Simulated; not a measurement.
# Tb4Tl2As4, r2SCAN: a self-consistent calculation at fixed positions

Program: an electronic-structure code (development build), plane waves with its own PAW datasets. The cell is a known structure type with other elements put in, at an estimated volume. It was generated, and needn't be a real material.

## Input

Lengths are in Å, energies in eV and positions fractional. Keys for the starting density, mixing and convergence are left out.

```yaml
crystal:
  lattice:
    - [7.60030725, 0.0, 0.0]
    - [0.0, 7.60030725, 0.0]
    - [0.0, 0.0, 4.36072749]
  atoms:
    - { symbol: Tb, position: [0.17836, 0.67836, 0.5], spin: 6.0 }
    - { symbol: Tb, position: [0.32164, 0.17836, 0.5], spin: 6.0 }
    - { symbol: Tb, position: [0.82164, 0.32164, 0.5], spin: 6.0 }
    - { symbol: Tb, position: [0.67836, 0.82164, 0.5], spin: 6.0 }
    - { symbol: Tl, position: [0.0, 0.0, 0.0] }
    - { symbol: Tl, position: [0.5, 0.5, 0.0] }
    - { symbol: As, position: [0.37868, 0.87868, 0.0] }
    - { symbol: As, position: [0.12132, 0.37868, 0.0] }
    - { symbol: As, position: [0.62132, 0.12132, 0.0] }
    - { symbol: As, position: [0.87868, 0.62132, 0.0] }
kpoints:
  mp_grid: { grid: [3, 3, 4], shift: [0.5, 0.5, 0.5] }
magnetization:
  spin_polarized: true
scf:
  occupations: { method: fermi_dirac }
hamiltonian:
  pseudopotentials: { kind: paw }
  xc: r2scan
basis:
  ecutwfc: 500
```

## Result

- Free energy: -82211.9261 eV per cell, -8221.1926 eV per atom (its zero depends on the PAW datasets)
- Energy extrapolated to zero smearing: -82211.7309 eV per cell
- Valence electrons: 162
- k-points at the start of the run: 18 (the crystal's symmetry wasn't imposed)
- Spin: collinear
- Total spin moment of the cell: about 23.6 μB

Electrons near each atom are the smooth valence density's integral over a sphere (radii in Å: Tb 1.40, Tl 1.40, As 1.40). The spheres may overlap, only waves up to 11 Å⁻¹ are summed, and the values aren't ionic charges. The spin moments are the program's own, from other spheres that don't overlap.

| Atom | Electrons | Spin moment, μB |
|---|---|---|
| Tb 1 | 16.68 | 5.85 |
| Tb 2 | 16.68 | 5.85 |
| Tb 3 | 16.68 | 5.85 |
| Tb 4 | 16.68 | 5.85 |
| Tl 5 | 11.35 | -0.01 |
| Tl 6 | 11.35 | -0.01 |
| As 7 | 14.15 | -0.03 |
| As 8 | 14.15 | -0.03 |
| As 9 | 14.15 | -0.03 |
| As 10 | 14.15 | -0.03 |

Long-wave Fourier components of the smooth valence density, as its integral over the cell times exp(-iG·r), in electrons:

| h k l | d, Å | Re | Im |
|---|---|---|---|
| 1 1 0 | 5.374 | -18.3 | 0.00 |
| 1 -1 0 | 5.374 | -18.3 | 0.00 |
| 0 0 1 | 4.361 | 10.2 | 0.00 |
| 0 2 0 | 3.800 | -14.1 | 0.00 |
| 2 0 0 | 3.800 | -14.1 | 0.00 |
| 1 2 0 | 3.399 | -5.37 | 0.00 |
| 1 -2 0 | 3.399 | 5.37 | 0.00 |
| 2 1 0 | 3.399 | 5.37 | 0.00 |
| 2 -1 0 | 3.399 | -5.37 | 0.00 |
| 1 1 1 | 3.386 | 2.37 | 0.01 |
| 1 1 -1 | 3.386 | 2.37 | -0.01 |
| 1 -1 1 | 3.386 | 2.37 | -0.01 |
| 1 -1 -1 | 3.386 | 2.37 | 0.01 |
| 0 2 1 | 2.865 | 42.3 | 0.00 |

A later search on this cell and these settings reached a state 3.0 meV per atom lower, so the state above isn't the ground state. An open f shell has many self-consistent states, and a run often ends in a higher one.
